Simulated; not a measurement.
# Bi4O8Br2Gd2, PBE: a self-consistent calculation at fixed positions

Program: an electronic-structure code (development build), plane waves with its own PAW datasets. The cell is a slab in vacuum. It was generated, and needn't be a real material.

## Input

Lengths are in Å, energies in eV and positions fractional. Keys for the starting density, mixing and convergence are left out.

```yaml
crystal:
  lattice:
    - [9.098725, 0.0, 0.0]
    - [0.02642, 3.949691, 0.0]
    - [0.0, 0.0, 17.717512]
  atoms:
    - { symbol: Bi, position: [0.720457, 0.511723, 0.15793] }
    - { symbol: Bi, position: [0.724529, 0.538218, 0.393955] }
    - { symbol: Bi, position: [0.28003, 0.482325, 0.165214] }
    - { symbol: Bi, position: [0.279807, 0.517353, 0.395586] }
    - { symbol: O, position: [0.84, 0.509218, 0.052973] }
    - { symbol: O, position: [0.839677, 0.466799, 0.270671] }
    - { symbol: O, position: [0.852584, 0.987086, 0.164618] }
    - { symbol: O, position: [0.847601, 0.006588, 0.395594] }
    - { symbol: O, position: [0.154856, 0.496958, 0.062124] }
    - { symbol: O, position: [0.155146, 0.46794, 0.278426] }
    - { symbol: O, position: [0.166679, 0.016053, 0.167746] }
    - { symbol: O, position: [0.148596, 0.009746, 0.390834] }
    - { symbol: Br, position: [0.509005, 0.009255, 0.056957] }
    - { symbol: Br, position: [0.50995, 0.977444, 0.27632] }
    - { symbol: Gd, position: [0.009335, 0.025349, 0.054699] }
    - { symbol: Gd, position: [0.99823, 0.968922, 0.277839] }
kpoints:
  mp_grid: { grid: [2, 5, 1], shift: [0.0, 0.5, 0.0] }
magnetization:
  spin_polarized: false
scf:
  occupations: { method: fermi_dirac }
  lower_state_search: "off"
hamiltonian:
  pseudopotentials: { kind: paw }
  xc: pbe
basis:
  ecutwfc: 420
```

## Result

- Free energy: -78347.1919 eV per cell, -4896.6995 eV per atom (its zero depends on the PAW datasets)
- Energy extrapolated to zero smearing: -78346.4236 eV per cell
- Valence electrons: 158
- k-points at the start of the run: 6
- Spin: not polarised

Electrons near each atom are the smooth valence density's integral over a sphere (radii in Å: Bi 1.40, O 0.95, Br 1.40, Gd 1.40). The spheres may overlap, only waves up to 11 Å⁻¹ are summed, and the values aren't ionic charges.

| Atom | Electrons |
|---|---|
| Bi 1 | 12.70 |
| Bi 2 | 12.60 |
| Bi 3 | 12.77 |
| Bi 4 | 12.58 |
| O 5 | 5.55 |
| O 6 | 5.58 |
| O 7 | 5.63 |
| O 8 | 5.55 |
| O 9 | 5.61 |
| O 10 | 5.59 |
| O 11 | 5.67 |
| O 12 | 5.53 |
| Br 13 | 6.00 |
| Br 14 | 6.02 |
| Gd 15 | 15.73 |
| Gd 16 | 15.75 |

Long-wave Fourier components of the smooth valence density, as its integral over the cell times exp(-iG·r), in electrons:

| h k l | d, Å | Re | Im |
|---|---|---|---|
| 0 0 1 | 17.718 | 17.3 | -109 |
| 1 0 0 | 9.098 | 36.8 | -0.01 |
| 0 0 2 | 8.859 | -14.9 | -7.93 |
| 1 0 1 | 8.094 | 10.9 | -24.5 |
| 1 0 -1 | 8.094 | 11.6 | 24.7 |
| 1 0 2 | 6.347 | -3.75 | -3.19 |
| 1 0 -2 | 6.347 | -3.04 | 4.57 |
| 0 0 3 | 5.906 | 10.3 | -35.0 |
| 1 0 3 | 4.954 | 14.5 | -1.16 |
| 1 0 -3 | 4.954 | 13.8 | 2.51 |
| 2 0 0 | 4.549 | -19.8 | -1.65 |
| 0 0 4 | 4.429 | -19.2 | -5.40 |
| 2 0 1 | 4.406 | 15.4 | 14.4 |
| 2 0 -1 | 4.406 | 16.9 | -18.3 |

This state isn't known to be the ground state.
